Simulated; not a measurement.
# NiCrCoFe, PBE: a self-consistent calculation at fixed positions

Program: an electronic-structure code (development build), plane waves with its own PAW datasets. The cell is a known structure type with other elements put in, at an estimated volume. It was generated, and needn't be a real material.

## Input

Lengths are in Å, energies in eV and positions fractional. Keys for the starting density, mixing and convergence are left out.

```yaml
crystal:
  lattice:
    - [3.55904548, 0.0, 0.0]
    - [0.0, 3.55904548, 0.0]
    - [0.0, 0.0, 3.55904548]
  atoms:
    - { symbol: Ni, position: [0.0, 0.0, 0.0], spin: 1.54, spin_axis: [-0.62914, 0.66578, -0.40114] }
    - { symbol: Cr, position: [0.0, 0.5, 0.5], spin: 2.32, spin_axis: [0.78615, 0.39645, -0.47413] }
    - { symbol: Co, position: [0.5, 0.0, 0.5], spin: 2.32, spin_axis: [0.86065, 0.49804, 0.10604] }
    - { symbol: Fe, position: [0.5, 0.5, 0.0], spin: 3.09, spin_axis: [-0.84133, -0.15532, 0.51773] }
kpoints:
  mp_grid: { grid: [5, 5, 5], shift: [0.0, 0.0, 0.0] }
magnetization:
  noncollinear: true
  spin_orbit: false
scf:
  occupations: { method: methfessel_paxton, width: 0.2332 }
hamiltonian:
  pseudopotentials: { kind: paw }
  xc: pbe
basis:
  ecutwfc: 420
```

## Result

The moments were held by a constraint that the input above leaves out: spin_locking {"lock_directions": true}.

- Free energy: -18824.0398 eV per cell, -4706.0100 eV per atom (its zero depends on the PAW datasets)
- Energy extrapolated to zero smearing: -18824.0418 eV per cell
- Valence electrons: 65
- k-points at the start of the run: 27
- Spin: spinor wavefunctions
- Total spin moment of the cell: about (-0.6, 0.4, 0.3) μB

Electrons near each atom are the smooth valence density's integral over a sphere (radii in Å: Ni 1.38, Cr 1.40, Co 1.39, Fe 1.40). The spheres may overlap, only waves up to 11 Å⁻¹ are summed, and the values aren't ionic charges. The spin moments are the program's own, under a smooth weight round each atom that overlaps its neighbours', so an atom can show some of a neighbour's spin and they needn't add up to the total.

| Atom | Electrons | Spin moment (x, y, z), μB |
|---|---|---|
| Ni 1 | 18.09 | -0.04, 0.05, -0.02 |
| Cr 2 | 13.76 | 1.29, 0.65, -0.78 |
| Co 3 | 17.08 | 0.01, 0.01, 0.00 |
| Fe 4 | 16.01 | -1.88, -0.34, 1.16 |

Long-wave Fourier components of the smooth valence density, as its integral over the cell times exp(-iG·r), in electrons:

| h k l | d, Å | Re | Im |
|---|---|---|---|
| 0 0 1 | 3.559 | 3.06 | 0.00 |
| 0 1 0 | 3.559 | 5.45 | 0.00 |
| 1 0 0 | 3.559 | -1.06 | 0.00 |
| 0 1 1 | 2.517 | -0.99 | 0.00 |
| 0 1 -1 | 2.517 | -0.99 | 0.00 |
| 1 0 1 | 2.517 | 5.35 | 0.00 |
| 1 0 -1 | 2.517 | 5.35 | 0.00 |
| 1 1 0 | 2.517 | 2.95 | 0.00 |
| 1 -1 0 | 2.517 | 2.95 | 0.00 |
| 1 1 1 | 2.055 | 35.7 | 0.00 |
| 1 1 -1 | 2.055 | 35.7 | 0.00 |
| 1 -1 1 | 2.055 | 35.7 | 0.00 |
| 1 -1 -1 | 2.055 | 35.7 | 0.00 |
| 0 0 2 | 1.780 | 31.0 | 0.00 |
